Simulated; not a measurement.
# PS, PBE: a self-consistent calculation at fixed positions

Program: an electronic-structure code (development build), plane waves with its own PAW datasets. The system is an isolated atom, molecule or cluster in a periodic box.

## Input

Lengths are in Å, energies in eV and positions fractional. Keys for the starting density, mixing and convergence are left out.

```yaml
crystal:
  lattice:
    - [8.510233, 0.0, 0.0]
    - [0.0, 7.87458, 0.0]
    - [0.0, 0.0, 7.787206]
  atoms:
    - { symbol: P, position: [0.406901, 0.847703, 0.871702] }
    - { symbol: S, position: [0.471261, 0.786894, 0.591268] }
kpoints:
  mp_grid: { grid: [1, 1, 1], shift: [0.0, 0.0, 0.0] }
magnetization:
  spin_polarized: false
scf:
  occupations: { method: fermi_dirac }
  lower_state_search: "off"
hamiltonian:
  pseudopotentials: { kind: paw }
  xc: pbe
basis:
  ecutwfc: 420
```

## Result

- Free energy: -1654.8210 eV per cell, -827.4105 eV per atom (its zero depends on the PAW datasets)
- Energy extrapolated to zero smearing: -1654.7086 eV per cell
- Valence electrons: 11
- k-points at the start of the run: 1
- Spin: not polarised

Electrons near each atom are the smooth valence density's integral over a sphere (radii in Å: P 1.39, S 1.32). The spheres may overlap, only waves up to 11 Å⁻¹ are summed, and the values aren't ionic charges.

| Atom | Electrons |
|---|---|
| P 1 | 3.87 |
| S 2 | 4.95 |

Long-wave Fourier components of the smooth valence density, as its integral over the cell times exp(-iG·r), in electrons:

| h k l | d, Å | Re | Im |
|---|---|---|---|
| 1 0 0 | 8.510 | -8.90 | -3.33 |
| 0 1 0 | 7.875 | 3.62 | 8.60 |
| 0 0 1 | 7.787 | -1.65 | 5.97 |
| 1 1 0 | 5.780 | -0.35 | -8.38 |
| 1 -1 0 | 5.780 | -5.30 | 5.69 |
| 1 0 1 | 5.745 | 3.77 | -5.40 |
| 1 0 -1 | 5.745 | -0.05 | 4.17 |
| 0 1 1 | 5.537 | -4.15 | 0.23 |
| 0 1 -1 | 5.537 | 5.08 | -3.89 |
| 1 1 1 | 4.641 | 4.66 | 1.20 |
| 1 1 -1 | 4.641 | -4.43 | 1.56 |
| 1 -1 1 | 4.641 | -3.47 | -5.41 |
| 1 -1 -1 | 4.641 | 2.42 | 0.59 |
| 2 0 0 | 4.255 | 4.74 | 3.99 |

This state isn't known to be the ground state.
